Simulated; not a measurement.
# Sr, PBE: a self-consistent calculation at fixed positions

Program: an electronic-structure code (development build), plane waves with its own PAW datasets. The cell is a known structure type with other elements put in, at an estimated volume. It was generated, and needn't be a real material.

## Input

Lengths are in Å, energies in eV and positions fractional. Keys for the starting density, mixing and convergence are left out.

```yaml
crystal:
  lattice:
    - [-2.263445, 2.263445, 2.263445]
    - [2.263445, -2.263445, 2.263445]
    - [2.263445, 2.263445, -2.263445]
  atoms:
    - { symbol: Sr, position: [0.0, 0.0, 0.0] }
kpoints:
  mp_grid: { grid: [6, 6, 6], shift: [0.5, 0.5, 0.5] }
magnetization:
  spin_polarized: false
scf:
  occupations: { method: gaussian, width: 0.1943 }
  lower_state_search: "off"
hamiltonian:
  pseudopotentials: { kind: paw }
  xc: pbe
basis:
  ecutwfc: 420
```

## Result

- Free energy: -3544.1780 eV per cell, -3544.1780 eV per atom (its zero depends on the PAW datasets)
- Energy extrapolated to zero smearing: -3544.1709 eV per cell
- Valence electrons: 10
- k-points at the start of the run: 14
- Spin: not polarised

Electrons near each atom are the smooth valence density's integral over a sphere (radii in Å: Sr 1.40). The spheres may overlap, only waves up to 11 Å⁻¹ are summed, and the values aren't ionic charges.

| Atom | Electrons |
|---|---|
| Sr 1 | 8.01 |

Long-wave Fourier components of the smooth valence density, as its integral over the cell times exp(-iG·r), in electrons:

| h k l | d, Å | Re | Im |
|---|---|---|---|
| 0 0 1 | 3.201 | 4.91 | 0.00 |
| 0 1 0 | 3.201 | 4.91 | 0.00 |
| 0 1 -1 | 3.201 | 4.91 | 0.00 |
| 1 0 0 | 3.201 | 4.91 | 0.00 |
| 1 0 -1 | 3.201 | 4.91 | 0.00 |
| 1 -1 0 | 3.201 | 4.91 | 0.00 |
| 1 1 -1 | 2.263 | 3.11 | 0.00 |
| 1 -1 1 | 2.263 | 3.11 | 0.00 |
| 1 -1 -1 | 2.263 | 3.11 | 0.00 |
| 0 1 1 | 1.848 | 1.88 | 0.00 |
| 0 1 -2 | 1.848 | 1.88 | 0.00 |
| 0 2 -1 | 1.848 | 1.88 | 0.00 |
| 1 0 1 | 1.848 | 1.88 | 0.00 |
| 1 0 -2 | 1.848 | 1.88 | 0.00 |

This state isn't known to be the ground state.
